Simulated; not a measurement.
# Ru4Y2, RPBE: a self-consistent calculation at fixed positions

Program: an electronic-structure code (development build), plane waves with its own PAW datasets. The cell is a known structure type with other elements put in, at an estimated volume. It was generated, and needn't be a real material.

## Input

Lengths are in Å, energies in eV and positions fractional. Keys for the starting density, mixing and convergence are left out.

```yaml
crystal:
  lattice:
    - [0.0, 3.75088491, 3.75088491]
    - [3.75088491, 0.0, 3.75088491]
    - [3.75088491, 3.75088491, 0.0]
  atoms:
    - { symbol: Ru, position: [0.625, 0.625, 0.625] }
    - { symbol: Ru, position: [0.125, 0.625, 0.625] }
    - { symbol: Ru, position: [0.625, 0.625, 0.125] }
    - { symbol: Ru, position: [0.625, 0.125, 0.625] }
    - { symbol: "Y", position: [0.0, 0.0, 0.0] }
    - { symbol: "Y", position: [0.25, 0.25, 0.25] }
kpoints:
  mp_grid: { grid: [4, 4, 4], shift: [0.0, 0.0, 0.0] }
magnetization:
  spin_polarized: false
scf:
  occupations: { method: gaussian, width: 0.1859 }
  lower_state_search: "off"
hamiltonian:
  pseudopotentials: { kind: paw }
  xc: rpbe
basis:
  ecutwfc: 420
```

## Result

- Free energy: -31256.3594 eV per cell, -5209.3932 eV per atom (its zero depends on the PAW datasets)
- Energy extrapolated to zero smearing: -31256.2842 eV per cell
- Valence electrons: 86
- k-points at the start of the run: 8
- Spin: not polarised

Electrons near each atom are the smooth valence density's integral over a sphere (radii in Å: Ru 1.40, Y 1.40). The spheres may overlap, only waves up to 11 Å⁻¹ are summed, and the values aren't ionic charges.

| Atom | Electrons |
|---|---|
| Ru 1 | 15.28 |
| Ru 2 | 15.28 |
| Ru 3 | 15.28 |
| Ru 4 | 15.28 |
| Y 5 | 9.02 |
| Y 6 | 9.02 |

Long-wave Fourier components of the smooth valence density, as the integral over the cell of the density times exp(-iG·r), in electrons:

| h k l | d, Å | Re | Im |
|---|---|---|---|
| 0 1 0 | 4.331 | -10.1 | 10.1 |
| 1 0 0 | 4.331 | -10.1 | 10.1 |
| 1 1 1 | 4.331 | -10.1 | -10.1 |
| 0 0 1 | 4.331 | -10.1 | 10.1 |
| 1 2 1 | 2.652 | 8.86 | 0.00 |
| 2 1 1 | 2.652 | 8.86 | 0.00 |
| 0 1 -1 | 2.652 | 8.86 | 0.00 |
| 1 0 -1 | 2.652 | 8.86 | 0.00 |
| 1 1 2 | 2.652 | 8.86 | 0.00 |
| 1 -1 0 | 2.652 | 8.86 | 0.00 |
| 0 1 2 | 2.262 | 13.4 | 13.4 |
| 0 2 1 | 2.262 | 13.4 | 13.4 |
| 1 0 2 | 2.262 | 13.4 | 13.4 |
| 1 1 -1 | 2.262 | 13.4 | -13.4 |

This state isn't known to be the ground state.
